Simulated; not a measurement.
# Bi4MnSe7, PBE: a self-consistent calculation at fixed positions

Program: an electronic-structure code (development build), plane waves with its own PAW datasets. The cell is a known structure type with other elements put in, then strained and with its atoms displaced. It was generated, and needn't be a real material.

## Input

Lengths are in Å, energies in eV and positions fractional. Keys for the starting density, mixing and convergence are left out.

```yaml
crystal:
  lattice:
    - [0.012892, 4.243686, 0.000881]
    - [6.801534, -2.100871, -0.054904]
    - [3.272971, 0.007246, -12.182145]
  atoms:
    - { symbol: Bi, position: [0.108785, 0.224457, 0.076747] }
    - { symbol: Bi, position: [0.907589, 0.739855, 0.935486] }
    - { symbol: Bi, position: [0.291741, 0.61648, 0.352521] }
    - { symbol: Bi, position: [0.697864, 0.363409, 0.672219] }
    - { symbol: Mn, position: [0.996565, 0.986618, 0.501749] }
    - { symbol: Se, position: [0.955657, 0.948387, 0.302458] }
    - { symbol: Se, position: [0.031462, 0.072686, 0.700718] }
    - { symbol: Se, position: [0.259431, 0.513061, 0.851496] }
    - { symbol: Se, position: [0.706874, 0.478695, 0.143875] }
    - { symbol: Se, position: [0.343582, 0.703929, 0.549696] }
    - { symbol: Se, position: [0.676554, 0.30184, 0.461054] }
    - { symbol: Se, position: [0.501759, 0.989683, 0.007823] }
kpoints:
  mp_grid: { grid: [5, 3, 2], shift: [0.0, 0.5, 0.0] }
magnetization:
  spin_polarized: false
scf:
  occupations: { method: fermi_dirac }
  lower_state_search: "off"
hamiltonian:
  pseudopotentials: { kind: paw }
  xc: pbe
basis:
  ecutwfc: 420
```

## Result

- Free energy: -91770.2060 eV per cell, -7647.5172 eV per atom (its zero depends on the PAW datasets)
- Energy extrapolated to zero smearing: -91770.0314 eV per cell
- Valence electrons: 187
- k-points at the start of the run: 16
- Spin: not polarised

Electrons near each atom are the smooth valence density's integral over a sphere (radii in Å: Bi 1.40, Mn 1.40, Se 1.40). The spheres may overlap, only waves up to 11 Å⁻¹ are summed, and the values aren't ionic charges.

| Atom | Electrons |
|---|---|
| Bi 1 | 12.61 |
| Bi 2 | 12.64 |
| Bi 3 | 12.63 |
| Bi 4 | 12.62 |
| Mn 5 | 13.93 |
| Se 6 | 14.91 |
| Se 7 | 14.92 |
| Se 8 | 14.90 |
| Se 9 | 14.92 |
| Se 10 | 14.93 |
| Se 11 | 14.90 |
| Se 12 | 14.95 |

Long-wave Fourier components of the smooth valence density, as its integral over the cell times exp(-iG·r), in electrons:

| h k l | d, Å | Re | Im |
|---|---|---|---|
| 0 0 1 | 12.156 | -9.32 | 0.97 |
| 0 1 0 | 6.561 | 0.81 | -1.25 |
| 0 1 1 | 6.551 | -1.15 | -2.88 |
| 0 0 2 | 6.078 | 26.7 | -2.67 |
| 0 1 -1 | 5.220 | -10.7 | 2.36 |
| 0 1 2 | 5.206 | -14.1 | 2.45 |
| 0 0 3 | 4.052 | 5.06 | -6.56 |
| 1 0 0 | 4.045 | 17.4 | 0.75 |
| 1 -1 0 | 4.031 | 11.4 | 2.03 |
| 0 1 -2 | 3.962 | 35.4 | 9.94 |
| 0 1 3 | 3.952 | -6.88 | 2.17 |
| 1 0 1 | 3.936 | 5.06 | 0.65 |
| 1 -1 -1 | 3.924 | 8.64 | 0.53 |
| 1 0 -1 | 3.747 | -15.7 | -1.94 |

This state isn't known to be the ground state.
